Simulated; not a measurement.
# P2Ir2Cr, a composed functional: a self-consistent calculation at fixed positions

Program: an electronic-structure code (development build), plane waves with its own PAW datasets. The cell is a known structure type with other elements put in, then strained and with its atoms displaced. It was generated, and needn't be a real material.

## Input

Lengths are in Å, energies in eV and positions fractional. Keys for the starting density, mixing and convergence are left out.

```yaml
crystal:
  lattice:
    - [-0.022741, 3.512058, -0.061115]
    - [3.384795, -0.022741, -0.038612]
    - [1.742537, 1.842014, -5.62577]
  atoms:
    - { symbol: P, position: [0.351664, 0.326726, 0.280426] }
    - { symbol: P, position: [0.541941, 0.662379, 0.697658] }
    - { symbol: Ir, position: [0.757577, 0.239227, 0.500658], spin: 1.0 }
    - { symbol: Ir, position: [0.23811, 0.771763, 0.481987], spin: 1.0 }
    - { symbol: Cr, position: [0.891778, 0.992654, 0.016734], spin: 3.0 }
kpoints:
  mp_grid: { grid: [3, 3, 2], shift: [0, 0, 0] }
magnetization:
  spin_polarized: true
scf:
  occupations: { method: gaussian, width: 0.2151 }
hamiltonian:
  pseudopotentials: { kind: paw }
  xc:
    exchange: hjs_pbesol
    correlation: pbesol
    exx: { coeff: 0.34, omega: 0.186 }
basis:
  ecutwfc: 420
```

## Result

The hybrid ran on the mesh above. Its free energy and density were then corrected to a 5×6×3 mesh, by adding the change that a PBEsol run showed between the two meshes.

- Free energy: -28544.3570 eV per cell, -5708.8714 eV per atom (its zero depends on the PAW datasets)
- Valence electrons: 58
- k-points at the start of the run: 10
- Spin: collinear
- Total spin moment of the cell: about 4.1 μB

Electrons near each atom are the smooth valence density's integral over a sphere (radii in Å: P 1.39, Ir 1.40, Cr 1.40). The spheres may overlap, only waves up to 11 Å⁻¹ are summed, and the values aren't ionic charges. The spin moments are the program's own, from other spheres that don't overlap.

| Atom | Electrons | Spin moment, μB |
|---|---|---|
| P 1 | 7.40 | -0.03 |
| P 2 | 7.43 | 0.00 |
| Ir 3 | 17.95 | 0.01 |
| Ir 4 | 18.16 | 0.01 |
| Cr 5 | 13.01 | 3.90 |

Long-wave Fourier components of the smooth valence density, as its integral over the cell times exp(-iG·r), in electrons:

| h k l | d, Å | Re | Im |
|---|---|---|---|
| 0 0 1 | 5.572 | -18.4 | -2.99 |
| 1 0 1 | 3.382 | 4.50 | 4.80 |
| 1 0 0 | 3.315 | 5.65 | 5.18 |
| 0 1 1 | 3.259 | 5.88 | -0.93 |
| 0 1 0 | 3.218 | 10.0 | 0.31 |
| 0 0 2 | 2.786 | 24.5 | -0.27 |
| 1 0 2 | 2.597 | 12.9 | 5.40 |
| 0 1 2 | 2.530 | 10.0 | -1.04 |
| 1 0 -1 | 2.508 | 7.52 | 6.40 |
| 0 1 -1 | 2.474 | 7.58 | 1.41 |
| 1 -1 0 | 2.453 | -7.39 | 4.71 |
| 1 1 1 | 2.420 | -7.33 | 5.13 |
| 1 1 2 | 2.253 | 20.1 | 4.59 |
| 1 -1 1 | 2.252 | 19.3 | 4.83 |

This state isn't known to be the ground state.
